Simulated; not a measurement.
# HoSi, a composed functional: a self-consistent calculation at fixed positions

Program: an electronic-structure code (development build), plane waves with its own PAW datasets. The cell is a known structure type with other elements put in, at an estimated volume. It was generated, and needn't be a real material.

## Input

Lengths are in Å, energies in eV and positions fractional. Keys for the starting density, mixing and convergence are left out.

```yaml
crystal:
  lattice:
    - [0.0, 2.708715, 2.708715]
    - [2.708715, 0.0, 2.708715]
    - [2.708715, 2.708715, 0.0]
  atoms:
    - { symbol: Ho, position: [0.5, 0.5, 0.5] }
    - { symbol: Si, position: [0.0, 0.0, 0.0] }
kpoints:
  mp_grid: { grid: [6, 6, 6], shift: [0.0, 0.0, 0.0] }
magnetization:
  spin_polarized: false
scf:
  occupations: { method: fermi_dirac }
  lower_state_search: "off"
hamiltonian:
  pseudopotentials: { kind: paw }
  xc:
    exchange: { pbe: { weight: 1.0, kappa: 1.042, mu: 0.2314 } }
    correlation: pbe
basis:
  ecutwfc: 420
```

## Result

- Free energy: -11976.7975 eV per cell, -5988.3987 eV per atom (its zero depends on the PAW datasets)
- Energy extrapolated to zero smearing: -11976.4979 eV per cell
- Valence electrons: 25
- k-points at the start of the run: 16
- Spin: not polarised

Electrons near each atom are the smooth valence density's integral over a sphere (radii in Å: Ho 1.40, Si 1.40). The spheres may overlap, only waves up to 11 Å⁻¹ are summed, and the values aren't ionic charges.

| Atom | Electrons |
|---|---|
| Ho 1 | 19.20 |
| Si 2 | 3.50 |

Long-wave Fourier components of the smooth valence density, as its integral over the cell times exp(-iG·r), in electrons:

| h k l | d, Å | Re | Im |
|---|---|---|---|
| 0 0 1 | 3.128 | -12.7 | 0.00 |
| 0 1 0 | 3.128 | -12.7 | 0.00 |
| 1 0 0 | 3.128 | -12.7 | 0.00 |
| 1 1 1 | 3.128 | -12.7 | 0.00 |
| 0 1 1 | 2.709 | 13.3 | 0.00 |
| 1 0 1 | 2.709 | 13.3 | 0.00 |
| 1 1 0 | 2.709 | 13.3 | 0.00 |
| 0 1 -1 | 1.915 | 8.83 | 0.00 |
| 1 0 -1 | 1.915 | 8.83 | 0.00 |
| 1 1 2 | 1.915 | 8.83 | 0.00 |
| 1 2 1 | 1.915 | 8.83 | 0.00 |
| 1 -1 0 | 1.915 | 8.83 | 0.00 |
| 2 1 1 | 1.915 | 8.83 | 0.00 |
| 0 1 2 | 1.633 | -7.19 | 0.00 |

This state isn't known to be the ground state.
